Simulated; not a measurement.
# Cu2O4Ca4Cl4, r2SCAN: a self-consistent calculation at fixed positions

Program: an electronic-structure code (development build), plane waves with its own PAW datasets. The cell is a slab in vacuum. It was generated, and needn't be a real material.

## Input

Lengths are in Å, energies in eV and positions fractional. Keys for the starting density, mixing and convergence are left out.

```yaml
crystal:
  lattice:
    - [3.741034, 0.0, 0.0]
    - [2.363113, 7.602187, 0.0]
    - [0.0, 0.0, 23.53223463]
  atoms:
    - { symbol: Cu, position: [0.989494, 0.021641, 0.39055171] }
    - { symbol: Cu, position: [0.916448, 0.149067, 0.54227905] }
    - { symbol: O, position: [0.928787, 0.09481, 0.46968538] }
    - { symbol: O, position: [0.857135, 0.222392, 0.63221664] }
    - { symbol: O, position: [0.487937, 0.043828, 0.39476845] }
    - { symbol: O, position: [0.429436, 0.16306, 0.53918687] }
    - { symbol: Ca, position: [0.353727, 0.306103, 0.45490804] }
    - { symbol: Ca, position: [0.255303, 0.421881, 0.61798437] }
    - { symbol: Ca, position: [0.513543, 0.915374, 0.48354555] }
    - { symbol: Ca, position: [0.453661, 0.028554, 0.63879334] }
    - { symbol: Cl, position: [0.138224, 0.681288, 0.4225382] }
    - { symbol: Cl, position: [0.076115, 0.821886, 0.5771406] }
    - { symbol: Cl, position: [0.810376, 0.398515, 0.36120667] }
    - { symbol: Cl, position: [0.706934, 0.515911, 0.52188412] }
kpoints:
  mp_grid: { grid: [5, 3, 1], shift: [0.0, 0.0, 0.0] }
magnetization:
  spin_polarized: false
scf:
  occupations: { method: cold, width: 0.0968 }
  lower_state_search: "off"
hamiltonian:
  pseudopotentials: { kind: paw }
  xc: r2scan
efield:
  axis: 3
  dipole_correction: true
basis:
  ecutwfc: 500
```

## Result

- Free energy: -27172.1878 eV per cell, -1940.8706 eV per atom (its zero depends on the PAW datasets)
- Energy extrapolated to zero smearing: -27172.1920 eV per cell
- Valence electrons: 130
- k-points at the start of the run: 8
- Spin: not polarised

Electrons near each atom are the smooth valence density's integral over a sphere (radii in Å: Cu 1.40, O 0.95, Ca 1.40, Cl 1.28). The spheres may overlap, only waves up to 11 Å⁻¹ are summed, and the values aren't ionic charges.

| Atom | Electrons |
|---|---|
| Cu 1 | 18.87 |
| Cu 2 | 19.73 |
| O 3 | 5.81 |
| O 4 | 5.64 |
| O 5 | 5.68 |
| O 6 | 5.79 |
| Ca 7 | 8.54 |
| Ca 8 | 8.36 |
| Ca 9 | 8.66 |
| Ca 10 | 8.46 |
| Cl 11 | 6.20 |
| Cl 12 | 6.29 |
| Cl 13 | 6.11 |
| Cl 14 | 6.26 |

Long-wave Fourier components of the smooth valence density, as its integral over the cell times exp(-iG·r), in electrons:

| h k l | d, Å | Re | Im |
|---|---|---|---|
| 0 0 1 | 23.532 | -110 | -0.07 |
| 0 0 2 | 11.766 | 60.6 | 1.34 |
| 0 0 3 | 7.844 | -9.48 | -2.56 |
| 0 1 0 | 7.602 | 37.0 | -33.8 |
| 0 1 1 | 7.234 | -26.4 | 23.9 |
| 0 1 -1 | 7.234 | -37.1 | 32.5 |
| 0 1 2 | 6.385 | 9.88 | -6.95 |
| 0 1 -2 | 6.385 | 27.1 | -23.2 |
| 0 0 4 | 5.883 | -20.5 | 1.08 |
| 0 1 3 | 5.459 | 5.65 | -6.73 |
| 0 1 -3 | 5.459 | -12.2 | 11.9 |
| 0 0 5 | 4.706 | 22.4 | 4.50 |
| 0 1 4 | 4.653 | -14.6 | 7.61 |
| 0 1 -4 | 4.653 | -0.11 | -2.41 |

This state isn't known to be the ground state.
